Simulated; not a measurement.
# Zn2K3S7, r2SCAN: a self-consistent calculation at fixed positions

Program: an electronic-structure code (development build), plane waves with its own PAW datasets. The cell is a known structure type with other elements put in, then strained and with its atoms displaced. It was generated, and needn't be a real material.

## Input

Lengths are in Å, energies in eV and positions fractional. Keys for the starting density, mixing and convergence are left out.

```yaml
crystal:
  lattice:
    - [0.165196, 4.592396, -0.086805]
    - [4.481908, 0.165196, 0.032555]
    - [2.238538, 2.605477, -11.317318]
  atoms:
    - { symbol: Zn, position: [0.122178, 0.085279, 0.820606] }
    - { symbol: Zn, position: [0.926848, 0.928075, 0.196761] }
    - { symbol: K, position: [0.525496, 0.48656, 0.975546] }
    - { symbol: S, position: [0.97153, 0.984964, 0.99329] }
    - { symbol: S, position: [0.168735, 0.183822, 0.617363] }
    - { symbol: S, position: [0.797598, 0.790673, 0.365472] }
    - { symbol: K, position: [0.299406, 0.313516, 0.385622] }
    - { symbol: K, position: [0.710634, 0.742091, 0.616881] }
    - { symbol: S, position: [0.630254, 0.078657, 0.820842] }
    - { symbol: S, position: [0.074484, 0.586347, 0.816259] }
    - { symbol: S, position: [0.36527, 0.923148, 0.187372] }
    - { symbol: S, position: [0.890085, 0.390787, 0.185036] }
kpoints:
  mp_grid: { grid: [4, 4, 2], shift: [0.5, 0.5, 0.0] }
magnetization:
  spin_polarized: false
scf:
  occupations: { method: fermi_dirac, width: 0.0377 }
  lower_state_search: "off"
hamiltonian:
  pseudopotentials: { kind: paw }
  xc: r2scan
basis:
  ecutwfc: 500
```

## Result

- Free energy: -17617.8010 eV per cell, -1468.1501 eV per atom (its zero depends on the PAW datasets)
- Energy extrapolated to zero smearing: -17617.7762 eV per cell
- Valence electrons: 93
- k-points at the start of the run: 16
- Spin: not polarised

Electrons near each atom are the smooth valence density's integral over a sphere (radii in Å: Zn 1.40, K 1.40, S 1.32). The spheres may overlap, only waves up to 11 Å⁻¹ are summed, and the values aren't ionic charges.

| Atom | Electrons |
|---|---|
| Zn 1 | 12.40 |
| Zn 2 | 12.78 |
| K 3 | 7.98 |
| S 4 | 5.50 |
| S 5 | 5.26 |
| S 6 | 5.54 |
| K 7 | 7.95 |
| K 8 | 7.91 |
| S 9 | 5.33 |
| S 10 | 5.35 |
| S 11 | 5.42 |
| S 12 | 5.37 |

Long-wave Fourier components of the smooth valence density, as its integral over the cell times exp(-iG·r), in electrons:

| h k l | d, Å | Re | Im |
|---|---|---|---|
| 0 0 1 | 11.283 | 11.3 | 0.60 |
| 0 0 2 | 5.641 | -14.4 | 4.58 |
| 1 0 1 | 4.524 | 10.1 | -0.91 |
| 1 0 0 | 4.455 | 14.4 | 0.41 |
| 0 1 0 | 4.402 | 15.1 | -0.71 |
| 0 1 1 | 4.373 | 9.51 | -1.53 |
| 1 0 2 | 3.983 | -3.28 | -1.18 |
| 0 1 -1 | 3.873 | -0.36 | -1.14 |
| 1 0 -1 | 3.845 | -1.23 | 2.15 |
| 0 1 2 | 3.816 | -3.94 | -4.17 |
| 0 0 3 | 3.761 | -9.27 | 7.29 |
| 1 1 1 | 3.324 | 29.9 | -4.87 |
| 1 0 3 | 3.281 | -24.0 | 5.88 |
| 0 1 -2 | 3.204 | -23.6 | 1.81 |

This state isn't known to be the ground state.
